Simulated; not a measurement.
# W8Te16, a composed functional: a self-consistent calculation at fixed positions

Program: an electronic-structure code (development build), plane waves with its own PAW datasets. The cell is strained, with displaced atoms. It was generated, and needn't be a real material.

## Input

Lengths are in Å, energies in eV and positions fractional. Keys for the starting density, mixing and convergence are left out.

```yaml
crystal:
  lattice:
    - [6.450787, 3.339687, -0.115559]
    - [-0.103483, 6.865325, -0.097889]
    - [-0.149197, -0.196983, 14.027858]
  atoms:
    - { symbol: W, position: [0.546759, 0.219693, 0.000456] }
    - { symbol: W, position: [0.509454, 0.727513, 0.986395] }
    - { symbol: W, position: [0.397136, 0.045506, 0.493944] }
    - { symbol: W, position: [0.46048, 0.54112, 0.481698] }
    - { symbol: W, position: [0.885487, 0.27076, 0.998197] }
    - { symbol: W, position: [0.909625, 0.778109, 0.00537] }
    - { symbol: W, position: [0.125708, 0.447063, 0.4845] }
    - { symbol: W, position: [0.08284, 0.963163, 0.489344] }
    - { symbol: Te, position: [0.277523, 0.098846, 0.104511] }
    - { symbol: Te, position: [0.287816, 0.619606, 0.106048] }
    - { symbol: Te, position: [0.699285, 0.168885, 0.601569] }
    - { symbol: Te, position: [0.725283, 0.646402, 0.601047] }
    - { symbol: Te, position: [0.406785, 0.318192, 0.33221] }
    - { symbol: Te, position: [0.364155, 0.808299, 0.318921] }
    - { symbol: Te, position: [0.650678, 0.391152, 0.844402] }
    - { symbol: Te, position: [0.630185, 0.918634, 0.834263] }
    - { symbol: Te, position: [0.831368, 0.363962, 0.384415] }
    - { symbol: Te, position: [0.865165, 0.821026, 0.382064] }
    - { symbol: Te, position: [0.108272, 0.438401, 0.871527] }
    - { symbol: Te, position: [0.116562, 0.938533, 0.880511] }
    - { symbol: Te, position: [0.791944, 0.137994, 0.13699] }
    - { symbol: Te, position: [0.801325, 0.587083, 0.157458] }
    - { symbol: Te, position: [0.192426, 0.134556, 0.651329] }
    - { symbol: Te, position: [0.199838, 0.6455, 0.650148] }
kpoints:
  mp_grid: { grid: [3, 3, 2], shift: [0.5, 0.5, 0.0] }
magnetization:
  spin_polarized: false
scf:
  occupations: { method: fermi_dirac }
  lower_state_search: "off"
hamiltonian:
  pseudopotentials: { kind: paw }
  xc: { exchange: rpw86, correlation: lyp }
basis:
  ecutwfc: 420
```

## Result

- Free energy: -195993.2041 eV per cell, -8166.3835 eV per atom (its zero depends on the PAW datasets)
- Energy extrapolated to zero smearing: -195993.0153 eV per cell
- Valence electrons: 368
- k-points at the start of the run: 10
- Spin: not polarised

Electrons near each atom are the smooth valence density's integral over a sphere (radii in Å: W 1.40, Te 1.40). The spheres may overlap, only waves up to 11 Å⁻¹ are summed, and the values aren't ionic charges.

| Atom | Electrons |
|---|---|
| W 1 | 12.47 |
| W 2 | 12.24 |
| W 3 | 12.45 |
| W 4 | 12.39 |
| W 5 | 12.68 |
| W 6 | 12.26 |
| W 7 | 12.43 |
| W 8 | 12.40 |
| Te 9 | 14.20 |
| Te 10 | 14.24 |
| Te 11 | 14.13 |
| Te 12 | 14.12 |
| Te 13 | 14.19 |
| Te 14 | 14.13 |
| Te 15 | 14.25 |
| Te 16 | 14.11 |
| Te 17 | 14.23 |
| Te 18 | 14.23 |
| Te 19 | 14.13 |
| Te 20 | 14.22 |
| Te 21 | 14.52 |
| Te 22 | 14.13 |
| Te 23 | 14.21 |
| Te 24 | 14.13 |

Long-wave Fourier components of the smooth valence density, as its integral over the cell times exp(-iG·r), in electrons:

| h k l | d, Å | Re | Im |
|---|---|---|---|
| 0 0 1 | 14.021 | 1.55 | -3.93 |
| 0 0 2 | 7.011 | 70.1 | 5.69 |
| 1 0 0 | 6.499 | -2.72 | 1.85 |
| 0 1 0 | 6.144 | -3.79 | -3.46 |
| 1 1 0 | 5.994 | 13.8 | -5.95 |
| 1 0 -1 | 5.946 | 0.20 | 13.5 |
| 1 0 1 | 5.849 | 2.90 | 27.4 |
| 0 1 -1 | 5.660 | 3.12 | -8.25 |
| 0 1 1 | 5.595 | 8.11 | 4.45 |
| 1 1 -1 | 5.583 | 7.11 | 4.61 |
| 1 1 1 | 5.443 | 4.00 | -6.12 |
| 1 0 -2 | 4.818 | 10.9 | 2.93 |
| 1 0 2 | 4.716 | 1.00 | -2.48 |
| 0 0 3 | 4.674 | -2.50 | -4.50 |

This state isn't known to be the ground state.
